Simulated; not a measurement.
# Cr8Nb4, revPBE: a self-consistent calculation at fixed positions

Program: an electronic-structure code (development build), plane waves with its own PAW datasets. The cell is a known structure type with other elements put in, then strained and with its atoms displaced. It was generated, and needn't be a real material.

## Input

Lengths are in Å, energies in eV and positions fractional. Keys for the starting density, mixing and convergence are left out.

```yaml
crystal:
  lattice:
    - [5.027838, 0.035798, -0.020454]
    - [-2.482917, 4.300468, 0.002162]
    - [-0.033482, -0.015245, 8.197126]
  atoms:
    - { symbol: Cr, position: [0.81549, 0.670787, 0.252668] }
    - { symbol: Cr, position: [0.170603, 0.820712, 0.749529] }
    - { symbol: Cr, position: [0.378277, 0.199934, 0.245899] }
    - { symbol: Cr, position: [0.17037, 0.316194, 0.719246] }
    - { symbol: Cr, position: [0.828606, 0.170462, 0.274911] }
    - { symbol: Cr, position: [0.67161, 0.818599, 0.756289] }
    - { symbol: Nb, position: [0.342446, 0.682447, 0.068239] }
    - { symbol: Nb, position: [0.702737, 0.399103, 0.579339] }
    - { symbol: Nb, position: [0.349734, 0.707093, 0.447067] }
    - { symbol: Nb, position: [0.595769, 0.332, 0.952542] }
    - { symbol: Cr, position: [0.928535, 0.956825, 0.002959] }
    - { symbol: Cr, position: [0.941271, 0.983788, 0.512212] }
kpoints:
  mp_grid: { grid: [4, 4, 3], shift: [0.0, 0.5, 0.5] }
magnetization:
  spin_polarized: false
scf:
  occupations: { method: fermi_dirac }
  lower_state_search: "off"
hamiltonian:
  pseudopotentials: { kind: paw }
  xc: revpbe
basis:
  ecutwfc: 420
```

## Result

- Free energy: -45274.0758 eV per cell, -3772.8396 eV per atom (its zero depends on the PAW datasets)
- Energy extrapolated to zero smearing: -45273.8363 eV per cell
- Valence electrons: 164
- k-points at the start of the run: 24
- Spin: not polarised

Electrons near each atom are the smooth valence density's integral over a sphere (radii in Å: Cr 1.40, Nb 1.40). The spheres may overlap, only waves up to 11 Å⁻¹ are summed, and the values aren't ionic charges.

| Atom | Electrons |
|---|---|
| Cr 1 | 13.85 |
| Cr 2 | 13.73 |
| Cr 3 | 13.73 |
| Cr 4 | 13.83 |
| Cr 5 | 13.78 |
| Cr 6 | 13.97 |
| Nb 7 | 11.30 |
| Nb 8 | 11.41 |
| Nb 9 | 11.31 |
| Nb 10 | 11.36 |
| Cr 11 | 13.72 |
| Cr 12 | 14.04 |

Long-wave Fourier components of the smooth valence density, as its integral over the cell times exp(-iG·r), in electrons:

| h k l | d, Å | Re | Im |
|---|---|---|---|
| 0 0 1 | 8.197 | -3.46 | 1.03 |
| 1 0 0 | 4.372 | 7.14 | 10.6 |
| 1 -1 0 | 4.318 | 20.4 | 1.30 |
| 0 1 0 | 4.318 | 12.5 | 7.49 |
| 0 0 2 | 4.098 | -18.1 | -6.08 |
| 1 0 -1 | 3.872 | -17.2 | -5.89 |
| 1 0 1 | 3.843 | 3.66 | 3.20 |
| 1 -1 -1 | 3.829 | 9.12 | -8.39 |
| 0 1 -1 | 3.826 | 10.6 | 1.87 |
| 0 1 1 | 3.815 | -8.53 | 1.63 |
| 1 -1 1 | 3.812 | -3.42 | -0.75 |
| 1 0 -2 | 3.003 | 4.38 | 6.77 |
| 1 -1 -2 | 2.980 | 1.00 | 7.90 |
| 0 1 -2 | 2.978 | 3.48 | 0.33 |

This state isn't known to be the ground state.
